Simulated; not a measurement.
# Ni4EuClBi2, RPBE: a self-consistent calculation at fixed positions

Program: an electronic-structure code (development build), plane waves with its own PAW datasets. The cell is a known structure type with other elements put in, at an estimated volume. It was generated, and needn't be a real material.

## Input

Lengths are in Å, energies in eV and positions fractional. Keys for the starting density, mixing and convergence are left out.

```yaml
crystal:
  lattice:
    - [4.039555, 0.0, 0.0]
    - [0.0, 4.039555, 0.0]
    - [0.0, 0.0, 9.324148]
  atoms:
    - { symbol: Ni, position: [0.5, 0.0, 0.846] }
    - { symbol: Ni, position: [0.0, 0.5, 0.846] }
    - { symbol: Ni, position: [0.5, 0.0, 0.154] }
    - { symbol: Ni, position: [0.0, 0.5, 0.154] }
    - { symbol: Eu, position: [0.0, 0.0, 0.0] }
    - { symbol: Cl, position: [0.0, 0.0, 0.5] }
    - { symbol: Bi, position: [0.5, 0.5, 0.7193] }
    - { symbol: Bi, position: [0.5, 0.5, 0.2807] }
kpoints:
  mp_grid: { grid: [5, 5, 2], shift: [0.5, 0.5, 0.0] }
magnetization:
  spin_polarized: false
scf:
  occupations: { method: fermi_dirac }
  lower_state_search: "off"
hamiltonian:
  pseudopotentials: { kind: paw }
  xc: rpbe
basis:
  ecutwfc: 420
```

## Result

- Free energy: -58052.0768 eV per cell, -7256.5096 eV per atom (its zero depends on the PAW datasets)
- Energy extrapolated to zero smearing: -58051.6728 eV per cell
- Valence electrons: 126
- k-points at the start of the run: 12
- Spin: not polarised

Electrons near each atom are the smooth valence density's integral over a sphere (radii in Å: Ni 1.38, Eu 1.40, Cl 1.28, Bi 1.40). The spheres may overlap, only waves up to 11 Å⁻¹ are summed, and the values aren't ionic charges.

| Atom | Electrons |
|---|---|
| Ni 1 | 18.07 |
| Ni 2 | 18.07 |
| Ni 3 | 18.07 |
| Ni 4 | 18.07 |
| Eu 5 | 15.51 |
| Cl 6 | 6.14 |
| Bi 7 | 13.20 |
| Bi 8 | 13.20 |

Long-wave Fourier components of the smooth valence density, as its integral over the cell times exp(-iG·r), in electrons:

| h k l | d, Å | Re | Im |
|---|---|---|---|
| 0 0 1 | 9.324 | 43.4 | 0.00 |
| 0 0 2 | 4.662 | -24.8 | 0.00 |
| 0 1 0 | 4.040 | -3.42 | 0.00 |
| 1 0 0 | 4.040 | -3.42 | 0.00 |
| 0 1 1 | 3.707 | 10.4 | 0.00 |
| 0 1 -1 | 3.707 | 10.4 | 0.00 |
| 1 0 1 | 3.707 | 10.4 | 0.00 |
| 1 0 -1 | 3.707 | 10.4 | 0.00 |
| 0 0 3 | 3.108 | -38.8 | 0.00 |
| 0 1 2 | 3.053 | 28.3 | 0.00 |
| 0 1 -2 | 3.053 | 28.3 | 0.00 |
| 1 0 2 | 3.053 | 28.3 | 0.00 |
| 1 0 -2 | 3.053 | 28.3 | 0.00 |
| 1 1 0 | 2.856 | -25.7 | 0.00 |

This state isn't known to be the ground state.
